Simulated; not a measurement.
# Gd2O2, B3LYP: a self-consistent calculation at fixed positions

Program: an electronic-structure code (development build), plane waves with its own PAW datasets. The cell is strained, with displaced atoms. It was generated, and needn't be a real material.

## Input

Lengths are in Å, energies in eV and positions fractional. Keys for the starting density, mixing and convergence are left out.

```yaml
crystal:
  lattice:
    - [-2.733631, 5.393963, 2.701269]
    - [2.646064, -0.017851, 2.649404]
    - [2.656451, 2.67251, -0.028238]
  atoms:
    - { symbol: Gd, position: [0.990771, 0.981775, 0.06024], spin: -7.0 }
    - { symbol: Gd, position: [0.502715, 0.497001, 0.016042], spin: 7.0 }
    - { symbol: O, position: [0.123655, 0.311375, 0.313298] }
    - { symbol: O, position: [0.629053, 0.891992, 0.235668] }
kpoints:
  mp_grid: { grid: [3, 6, 6], shift: [0, 0, 0] }
magnetization:
  spin_polarized: true
scf:
  occupations: { method: fermi_dirac, width: 0.0387 }
hamiltonian:
  pseudopotentials: { kind: paw }
  xc: b3lyp
basis:
  ecutwfc: 420
```

## Result

- Free energy: -19837.7848 eV per cell, -4959.4462 eV per atom (its zero depends on the PAW datasets)
- Energy extrapolated to zero smearing: -19837.7848 eV per cell
- Valence electrons: 48
- k-points at the start of the run: 56
- Spin: collinear
- Total spin moment of the cell: about 0.0 μB

Electrons near each atom are the smooth valence density's integral over a sphere (radii in Å: Gd 1.40, O 0.95). The spheres may overlap, only waves up to 11 Å⁻¹ are summed, and the values aren't ionic charges. The spin moments are the program's own, from other spheres that don't overlap.

| Atom | Electrons | Spin moment, μB |
|---|---|---|
| Gd 1 | 15.77 | -6.88 |
| Gd 2 | 15.74 | 6.91 |
| O 3 | 5.73 | -0.01 |
| O 4 | 5.76 | 0.01 |

Long-wave Fourier components of the smooth valence density, as its integral over the cell times exp(-iG·r), in electrons:

| h k l | d, Å | Re | Im |
|---|---|---|---|
| 1 0 0 | 6.254 | 0.13 | 1.28 |
| 1 0 1 | 3.236 | -1.74 | -0.42 |
| 0 1 0 | 3.215 | 1.85 | -0.40 |
| 0 1 1 | 3.197 | -0.40 | -2.03 |
| 2 0 0 | 3.127 | 21.4 | -8.38 |
| 0 0 1 | 3.103 | 19.3 | -13.9 |
| 1 -1 0 | 3.087 | 22.8 | 7.81 |
| 1 1 1 | 3.059 | 21.1 | 5.93 |
| 2 0 1 | 2.689 | 10.1 | -2.28 |
| 1 1 0 | 2.676 | 10.4 | 0.48 |
| 1 -1 -1 | 2.673 | 9.64 | 3.59 |
| 1 0 -1 | 2.474 | -2.40 | 4.19 |
| 2 -1 0 | 2.467 | 1.00 | -0.95 |
| 2 1 1 | 2.447 | -0.27 | 0.00 |

This state isn't known to be the ground state.
